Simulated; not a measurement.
# Eu8Ir2, PBE: a self-consistent calculation at fixed positions

Program: an electronic-structure code (development build), plane waves with its own PAW datasets. The cell is strained, with displaced atoms. It was generated, and needn't be a real material.

## Input

Lengths are in Å, energies in eV and positions fractional. Keys for the starting density, mixing and convergence are left out.

```yaml
crystal:
  lattice:
    - [-4.562614, 4.757452, 4.202784]
    - [4.621531, -4.753032, 4.262075]
    - [4.602489, 4.792907, -4.197976]
  atoms:
    - { symbol: Eu, position: [0.23635, 0.929037, 0.306745] }
    - { symbol: Eu, position: [0.676347, 0.871403, 0.188343] }
    - { symbol: Eu, position: [0.624088, 0.933348, 0.696268] }
    - { symbol: Eu, position: [0.678595, 0.486097, 0.803044] }
    - { symbol: Eu, position: [0.522548, 0.322078, 0.197256] }
    - { symbol: Eu, position: [0.069593, 0.764491, 0.703642] }
    - { symbol: Eu, position: [0.117189, 0.32057, 0.799248] }
    - { symbol: Eu, position: [0.067857, 0.370119, 0.301765] }
    - { symbol: Ir, position: [0.994161, 0.997461, 0.998131] }
    - { symbol: Ir, position: [0.743299, 0.251754, 0.499049] }
kpoints:
  mp_grid: { grid: [3, 3, 3], shift: [0.5, 0.5, 0.5] }
magnetization:
  spin_polarized: false
scf:
  occupations: { method: fermi_dirac }
  lower_state_search: "off"
hamiltonian:
  pseudopotentials: { kind: paw }
  xc: pbe
basis:
  ecutwfc: 420
```

## Result

- Free energy: -93951.7580 eV per cell, -9395.1758 eV per atom (its zero depends on the PAW datasets)
- Energy extrapolated to zero smearing: -93948.2454 eV per cell
- Valence electrons: 170
- k-points at the start of the run: 14
- Spin: not polarised

Electrons near each atom are the smooth valence density's integral over a sphere (radii in Å: Eu 1.40, Ir 1.40). The spheres may overlap, only waves up to 11 Å⁻¹ are summed, and the values aren't ionic charges.

| Atom | Electrons |
|---|---|
| Eu 1 | 14.69 |
| Eu 2 | 14.72 |
| Eu 3 | 14.70 |
| Eu 4 | 14.74 |
| Eu 5 | 14.70 |
| Eu 6 | 14.73 |
| Eu 7 | 14.70 |
| Eu 8 | 14.73 |
| Ir 9 | 15.88 |
| Ir 10 | 15.89 |

Long-wave Fourier components of the smooth valence density, as its integral over the cell times exp(-iG·r), in electrons:

| h k l | d, Å | Re | Im |
|---|---|---|---|
| 0 0 1 | 6.663 | 0.71 | 0.73 |
| 1 -1 0 | 6.606 | -1.33 | -0.31 |
| 1 0 0 | 6.337 | 15.4 | 17.7 |
| 0 1 -1 | 6.331 | 16.8 | 17.5 |
| 0 1 0 | 6.280 | 15.6 | -15.7 |
| 1 0 -1 | 6.193 | 16.7 | -15.5 |
| 1 -1 1 | 4.775 | 38.8 | 1.15 |
| 1 -1 -1 | 4.612 | 38.5 | 1.33 |
| 1 1 -1 | 4.232 | 1.05 | 1.19 |
| 1 0 1 | 3.813 | -5.52 | 8.50 |
| 0 1 -2 | 3.791 | -4.61 | 6.44 |
| 1 -2 1 | 3.789 | -6.55 | -7.45 |
| 2 -1 0 | 3.772 | -4.87 | 8.66 |
| 0 1 1 | 3.758 | -6.43 | -4.55 |

This state isn't known to be the ground state.
